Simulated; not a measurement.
# Li6Mn4O8, PBE +U: a self-consistent calculation at fixed positions

Program: an electronic-structure code (development build), plane waves with its own PAW datasets. The cell is a known structure type with other elements put in, at an estimated volume. It was generated, and needn't be a real material.

## Input

Lengths are in Å, energies in eV and positions fractional. Keys for the starting density, mixing and convergence are left out.

```yaml
crystal:
  lattice:
    - [0.0, 5.50749762, 0.0]
    - [4.92958739, -1.3768749, 0.0]
    - [-1.42962049, 1.3768749, -6.28821291]
  atoms:
    - { symbol: Li, position: [0.0, 0.5, 0.5] }
    - { symbol: Li, position: [0.5, 0.5, 0.5] }
    - { symbol: Li, position: [0.181, 0.592, 0.868] }
    - { symbol: Li, position: [0.681, 0.592, 0.868] }
    - { symbol: Li, position: [0.319, 0.408, 0.132] }
    - { symbol: Li, position: [0.819, 0.408, 0.132] }
    - { symbol: Mn, position: [0.08045, 0.0489, 0.7271], spin: 4.5 }
    - { symbol: Mn, position: [0.58045, 0.0489, 0.7271], spin: 4.5 }
    - { symbol: Mn, position: [0.41955, 0.9511, 0.2729], spin: -4.5 }
    - { symbol: Mn, position: [0.91955, 0.9511, 0.2729], spin: -4.5 }
    - { symbol: O, position: [0.28355, 0.79, 0.6558] }
    - { symbol: O, position: [0.78355, 0.79, 0.6558] }
    - { symbol: O, position: [0.21645, 0.21, 0.3442] }
    - { symbol: O, position: [0.71645, 0.21, 0.3442] }
    - { symbol: O, position: [0.1282, 0.6917, 0.1789] }
    - { symbol: O, position: [0.6282, 0.6917, 0.1789] }
    - { symbol: O, position: [0.3718, 0.3083, 0.8211] }
    - { symbol: O, position: [0.8718, 0.3083, 0.8211] }
kpoints:
  mp_grid: { grid: [4, 4, 3], shift: [0.0, 0.0, 0.5] }
magnetization:
  spin_polarized: true
scf:
  occupations: { method: fermi_dirac }
hamiltonian:
  pseudopotentials: { kind: paw }
  xc: pbe
  hubbard:
    projectors: all-electron-ortho-atomic
    sites: [{ species: Mn, l: d, u_eff: 4.18 }]
basis:
  ecutwfc: 420
```

## Result

- Free energy: -21366.5297 eV per cell, -1187.0294 eV per atom (its zero depends on the PAW datasets)
- Energy extrapolated to zero smearing: -21366.5163 eV per cell
- Valence electrons: 126
- k-points at the start of the run: 26 (the crystal's symmetry wasn't imposed)
- Spin: collinear
- Total spin moment of the cell: about 0.0 μB

Electrons near each atom are the smooth valence density's integral over a sphere (radii in Å: Li 1.40, Mn 1.40, O 0.95). The spheres may overlap, only waves up to 11 Å⁻¹ are summed, and the values aren't ionic charges. The spin moments are the program's own, from other spheres that don't overlap.

| Atom | Electrons | Spin moment, μB |
|---|---|---|
| Li 1 | 3.26 | 0.00 |
| Li 2 | 3.26 | 0.00 |
| Li 3 | 4.10 | 0.00 |
| Li 4 | 4.10 | 0.00 |
| Li 5 | 4.10 | 0.00 |
| Li 6 | 4.10 | 0.00 |
| Mn 7 | 15.52 | -2.73 |
| Mn 8 | 15.41 | 3.06 |
| Mn 9 | 15.52 | 2.73 |
| Mn 10 | 15.41 | -3.06 |
| O 11 | 5.80 | 0.01 |
| O 12 | 5.80 | -0.03 |
| O 13 | 5.80 | -0.01 |
| O 14 | 5.80 | 0.03 |
| O 15 | 5.80 | 0.01 |
| O 16 | 5.80 | 0.01 |
| O 17 | 5.80 | -0.01 |
| O 18 | 5.80 | -0.01 |

Long-wave Fourier components of the smooth valence density, as its integral over the cell times exp(-iG·r), in electrons:

| h k l | d, Å | Re | Im |
|---|---|---|---|
| 0 0 1 | 6.288 | -8.67 | 0.00 |
| 1 0 0 | 5.246 | 0.00 | -0.09 |
| 0 1 0 | 4.807 | 33.1 | 0.00 |
| 1 0 1 | 4.358 | 0.00 | 0.17 |
| 0 1 -1 | 4.307 | -25.1 | 0.00 |
| 1 -1 0 | 4.028 | 0.00 | -0.05 |
| 1 -1 1 | 3.975 | 0.00 | 0.14 |
| 1 0 -1 | 3.763 | 0.00 | -0.09 |
| 0 1 1 | 3.466 | -1.56 | 0.00 |
| 1 1 0 | 3.201 | 0.00 | -0.15 |
| 0 0 2 | 3.144 | -55.8 | 0.00 |
| 1 -1 -1 | 3.007 | 0.00 | -0.18 |
| 0 1 -2 | 2.948 | -59.3 | 0.00 |
| 1 -1 2 | 2.942 | 0.00 | 0.03 |

This state isn't known to be the ground state.
